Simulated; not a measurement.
# Lu4Mg4Pt3O3, r2SCAN: a self-consistent calculation at fixed positions

Program: an electronic-structure code (development build), plane waves with its own PAW datasets. The cell is a stack of two films. It was generated, and needn't be a real material.

## Input

Lengths are in Å, energies in eV and positions fractional. Keys for the starting density, mixing and convergence are left out.

```yaml
crystal:
  lattice:
    - [3.609025, 0.017341, 0.001669]
    - [0.017341, 3.603884, -0.017665]
    - [0.010666, -0.112866, 23.1314]
  atoms:
    - { symbol: Lu, position: [0.462814, 0.029169, 0.119393] }
    - { symbol: Lu, position: [0.422594, 0.967884, 0.284641] }
    - { symbol: Lu, position: [0.509478, 0.978717, 0.451413] }
    - { symbol: Lu, position: [0.451195, 0.973033, 0.605926] }
    - { symbol: Mg, position: [0.949943, 0.558036, 0.044272] }
    - { symbol: Mg, position: [0.888416, 0.548317, 0.198556] }
    - { symbol: Mg, position: [0.885542, 0.597596, 0.357407] }
    - { symbol: Mg, position: [0.014905, 0.518081, 0.531058] }
    - { symbol: Pt, position: [0.04472, 0.342645, 0.705006] }
    - { symbol: Pt, position: [0.583638, 0.799988, 0.81171] }
    - { symbol: Pt, position: [0.121422, 0.357771, 0.934941] }
    - { symbol: O, position: [0.611566, 0.841581, 0.721305] }
    - { symbol: O, position: [0.133339, 0.369808, 0.810253] }
    - { symbol: O, position: [0.583043, 0.772736, 0.909769] }
kpoints:
  mp_grid: { grid: [5, 5, 1], shift: [0.0, 0.5, 0.5] }
magnetization:
  spin_polarized: false
scf:
  occupations: { method: fermi_dirac }
  lower_state_search: "off"
hamiltonian:
  pseudopotentials: { kind: paw }
  xc: r2scan
basis:
  ecutwfc: 500
```

## Result

- Free energy: -105984.1068 eV per cell, -7570.2933 eV per atom (its zero depends on the PAW datasets)
- Energy extrapolated to zero smearing: -105983.9181 eV per cell
- Valence electrons: 212
- k-points at the start of the run: 13
- Spin: not polarised

Electrons near each atom are the smooth valence density's integral over a sphere (radii in Å: Lu 1.40, Mg 1.40, Pt 1.40, O 0.95). The spheres may overlap, only waves up to 11 Å⁻¹ are summed, and the values aren't ionic charges.

| Atom | Electrons |
|---|---|
| Lu 1 | 22.86 |
| Lu 2 | 22.84 |
| Lu 3 | 22.79 |
| Lu 4 | 22.72 |
| Mg 5 | 8.95 |
| Mg 6 | 9.02 |
| Mg 7 | 9.07 |
| Mg 8 | 9.10 |
| Pt 9 | 16.53 |
| Pt 10 | 16.51 |
| Pt 11 | 16.47 |
| O 12 | 5.45 |
| O 13 | 5.37 |
| O 14 | 5.36 |

Long-wave Fourier components of the smooth valence density, as its integral over the cell times exp(-iG·r), in electrons:

| h k l | d, Å | Re | Im |
|---|---|---|---|
| 0 0 1 | 23.131 | -9.28 | 4.17 |
| 0 0 2 | 11.565 | -9.82 | -5.87 |
| 0 0 3 | 7.710 | -6.04 | -0.96 |
| 0 0 4 | 5.783 | -8.17 | -2.31 |
| 0 0 5 | 4.626 | -20.5 | -1.90 |
| 0 0 6 | 3.855 | -20.1 | 45.4 |
| 1 0 0 | 3.609 | -39.3 | -10.1 |
| 0 1 0 | 3.604 | 34.8 | 13.2 |
| 1 0 1 | 3.566 | 20.9 | 14.0 |
| 0 1 -1 | 3.566 | -31.6 | 10.6 |
| 1 0 -1 | 3.565 | 17.3 | -16.0 |
| 0 1 1 | 3.555 | -19.2 | -26.6 |
| 0 1 -2 | 3.450 | 7.90 | 8.75 |
| 1 0 2 | 3.446 | -1.78 | 2.32 |

This state isn't known to be the ground state.
